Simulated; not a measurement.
# Ni2Cs2Br6, PBE: a self-consistent calculation at fixed positions

Program: an electronic-structure code (development build), plane waves with its own PAW datasets. The cell is a known structure type with other elements put in, at an estimated volume. It was generated, and needn't be a real material.

## Input

Lengths are in Å, energies in eV and positions fractional. Keys for the starting density, mixing and convergence are left out.

```yaml
crystal:
  lattice:
    - [3.674738, 6.364831, 0.0]
    - [-3.674738, 6.364831, 0.0]
    - [0.0, 0.0, 6.277594]
  atoms:
    - { symbol: Ni, position: [0.0, 0.0, 0.0] }
    - { symbol: Ni, position: [0.0, 0.0, 0.5] }
    - { symbol: Cs, position: [0.3333, 0.3334, 0.75] }
    - { symbol: Cs, position: [0.6666, 0.6667, 0.25] }
    - { symbol: Br, position: [0.157, 0.686, 0.25] }
    - { symbol: Br, position: [0.314, 0.843, 0.75] }
    - { symbol: Br, position: [0.157, 0.157, 0.25] }
    - { symbol: Br, position: [0.843, 0.314, 0.75] }
    - { symbol: Br, position: [0.686, 0.157, 0.25] }
    - { symbol: Br, position: [0.843, 0.843, 0.75] }
kpoints:
  mp_grid: { grid: [3, 3, 3], shift: [0.0, 0.0, 0.5] }
magnetization:
  spin_polarized: false
scf:
  occupations: { method: fermi_dirac }
  lower_state_search: "off"
hamiltonian:
  pseudopotentials: { kind: paw }
  xc: pbe
basis:
  ecutwfc: 420
```

## Result

- Free energy: -39728.8131 eV per cell, -3972.8813 eV per atom (its zero depends on the PAW datasets)
- Energy extrapolated to zero smearing: -39728.6104 eV per cell
- Valence electrons: 96
- k-points at the start of the run: 8
- Spin: not polarised

Electrons near each atom are the smooth valence density's integral over a sphere (radii in Å: Ni 1.38, Cs 1.40, Br 1.40). The spheres may overlap, only waves up to 11 Å⁻¹ are summed, and the values aren't ionic charges.

| Atom | Electrons |
|---|---|
| Ni 1 | 17.36 |
| Ni 2 | 17.36 |
| Cs 3 | 6.67 |
| Cs 4 | 6.67 |
| Br 5 | 6.09 |
| Br 6 | 6.09 |
| Br 7 | 6.09 |
| Br 8 | 6.09 |
| Br 9 | 6.09 |
| Br 10 | 6.09 |

Long-wave Fourier components of the smooth valence density, as its integral over the cell times exp(-iG·r), in electrons:

| h k l | d, Å | Re | Im |
|---|---|---|---|
| 0 1 0 | 6.365 | 34.8 | 0.00 |
| 1 0 0 | 6.365 | 34.8 | 0.00 |
| 1 1 0 | 6.365 | 34.8 | 0.00 |
| 0 1 1 | 4.470 | 2.04 | 0.00 |
| 0 1 -1 | 4.470 | -2.04 | 0.00 |
| 1 0 1 | 4.470 | 2.04 | 0.00 |
| 1 0 -1 | 4.470 | -2.04 | 0.00 |
| 1 1 1 | 4.470 | -2.04 | 0.00 |
| 1 1 -1 | 4.470 | 2.04 | 0.00 |
| 1 -1 0 | 3.675 | 30.1 | 0.01 |
| 1 2 0 | 3.675 | 30.1 | 0.00 |
| 2 1 0 | 3.675 | 30.1 | 0.00 |
| 0 2 0 | 3.182 | 15.1 | 0.00 |
| 2 0 0 | 3.182 | 15.1 | 0.00 |

This state isn't known to be the ground state.
